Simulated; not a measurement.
# Tl3Y, r2SCAN: a self-consistent calculation at fixed positions

Program: an electronic-structure code (development build), plane waves with its own PAW datasets. The cell is a known structure type with other elements put in, then strained and with its atoms displaced. It was generated, and needn't be a real material.

## Input

Lengths are in Å, energies in eV and positions fractional. Keys for the starting density, mixing and convergence are left out.

```yaml
crystal:
  lattice:
    - [4.586743, 0.02629, -0.016747]
    - [0.02629, 4.633863, 0.059556]
    - [-0.016747, 0.059556, 4.759501]
  atoms:
    - { symbol: Tl, position: [0.000332, 0.501065, 0.490063] }
    - { symbol: Tl, position: [0.49051, 0.010152, 0.501064] }
    - { symbol: Tl, position: [0.499902, 0.493779, 0.014216] }
    - { symbol: "Y", position: [0.016452, 0.993149, 0.986547] }
kpoints:
  mp_grid: { grid: [4, 4, 4], shift: [0.0, 0.0, 0.5] }
magnetization:
  spin_polarized: false
scf:
  occupations: { method: fermi_dirac }
  lower_state_search: "off"
hamiltonian:
  pseudopotentials: { kind: paw }
  xc: r2scan
basis:
  ecutwfc: 500
```

## Result

- Free energy: -38236.6735 eV per cell, -9559.1684 eV per atom (its zero depends on the PAW datasets)
- Energy extrapolated to zero smearing: -38236.6431 eV per cell
- Valence electrons: 50
- k-points at the start of the run: 32
- Spin: not polarised

Electrons near each atom are the smooth valence density's integral over a sphere (radii in Å: Tl 1.40, Y 1.40). The spheres may overlap, only waves up to 11 Å⁻¹ are summed, and the values aren't ionic charges.

| Atom | Electrons |
|---|---|
| Tl 1 | 11.39 |
| Tl 2 | 11.39 |
| Tl 3 | 11.39 |
| Y 4 | 8.82 |

Long-wave Fourier components of the smooth valence density, as the integral over the cell of the density times exp(-iG·r), in electrons:

| h k l | d, Å | Re | Im |
|---|---|---|---|
| 0 0 1 | 4.758 | -2.14 | -0.76 |
| 0 1 0 | 4.633 | -2.13 | -0.60 |
| 1 0 0 | 4.586 | -2.13 | -1.39 |
| 0 1 1 | 3.362 | -1.98 | 2.11 |
| 1 0 -1 | 3.314 | -2.02 | -0.77 |
| 1 0 1 | 3.290 | -1.92 | 0.50 |
| 1 1 0 | 3.278 | -1.97 | 0.04 |
| 0 1 -1 | 3.278 | -1.90 | -1.30 |
| 1 -1 0 | 3.241 | -1.96 | -2.07 |
| 1 1 1 | 2.716 | 23.0 | 0.07 |
| 1 -1 -1 | 2.708 | 22.7 | -0.29 |
| 1 1 -1 | 2.684 | 22.6 | -0.29 |
| 1 -1 1 | 2.650 | 22.2 | 0.06 |
| 0 0 2 | 2.379 | 19.0 | 0.28 |

This state isn't known to be the ground state.
